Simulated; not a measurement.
# K2Sb2O6, PBE: a self-consistent calculation at fixed positions

Program: an electronic-structure code (development build), plane waves with its own PAW datasets. The cell matches entry 1010566 of the Crystallography Open Database, at 1.002 times its volume per atom.

## Input

Lengths are in Å, energies in eV and positions fractional. Keys for the starting density, mixing and convergence are left out.

```yaml
crystal:
  lattice:
    - [2.110195, -4.931763, 0.0]
    - [2.110195, -2.014427, -4.501601]
    - [4.707957, 4.931763, 0.0]
  atoms:
    - { symbol: K, position: [0.712, 0.644, 0.068] }
    - { symbol: K, position: [0.288, 0.356, 0.932] }
    - { symbol: Sb, position: [0.322, 0.839, 0.483] }
    - { symbol: Sb, position: [0.678, 0.161, 0.517] }
    - { symbol: O, position: [0.75, 0.77, 0.66] }
    - { symbol: O, position: [0.14, 0.09, 0.66] }
    - { symbol: O, position: [0.43, 0.48, 0.66] }
    - { symbol: O, position: [0.25, 0.23, 0.34] }
    - { symbol: O, position: [0.86, 0.91, 0.34] }
    - { symbol: O, position: [0.57, 0.52, 0.34] }
kpoints:
  mp_grid: { grid: [4, 4, 3], shift: [0.5, 0.0, 0.0] }
magnetization:
  spin_polarized: false
scf:
  occupations: { method: fermi_dirac }
  lower_state_search: "off"
hamiltonian:
  pseudopotentials: { kind: paw }
  xc: pbe
basis:
  ecutwfc: 420
```

## Result

- Free energy: -19447.8427 eV per cell, -1944.7843 eV per atom (its zero depends on the PAW datasets)
- Energy extrapolated to zero smearing: -19447.8427 eV per cell
- Valence electrons: 84
- k-points at the start of the run: 24
- Spin: not polarised

Electrons near each atom are the smooth valence density's integral over a sphere (radii in Å: K 1.40, Sb 1.40, O 0.95). The spheres may overlap, only waves up to 11 Å⁻¹ are summed, and the values aren't ionic charges.

| Atom | Electrons |
|---|---|
| K 1 | 7.94 |
| K 2 | 7.94 |
| Sb 3 | 13.82 |
| Sb 4 | 13.82 |
| O 5 | 5.73 |
| O 6 | 5.73 |
| O 7 | 5.73 |
| O 8 | 5.73 |
| O 9 | 5.73 |
| O 10 | 5.73 |

Long-wave Fourier components of the smooth valence density, as its integral over the cell times exp(-iG·r), in electrons:

| h k l | d, Å | Re | Im |
|---|---|---|---|
| 0 0 1 | 6.074 | -29.8 | 0.00 |
| 1 0 -1 | 4.502 | 3.22 | 0.00 |
| 0 1 0 | 4.502 | 3.22 | 0.00 |
| 1 1 0 | 4.502 | 3.22 | 0.00 |
| 1 0 0 | 4.139 | -15.2 | 0.00 |
| 0 1 1 | 4.139 | -15.2 | 0.00 |
| 1 1 -1 | 4.139 | -15.2 | 0.00 |
| 0 1 -1 | 3.253 | -18.2 | 0.00 |
| 1 0 -2 | 3.253 | -18.2 | 0.00 |
| 1 1 1 | 3.253 | -18.2 | 0.00 |
| 0 0 2 | 3.037 | 12.2 | 0.00 |
| 0 1 2 | 2.867 | 10.1 | 0.00 |
| 1 0 1 | 2.867 | 10.1 | 0.00 |
| 1 1 -2 | 2.867 | 10.1 | 0.00 |

This state isn't known to be the ground state.
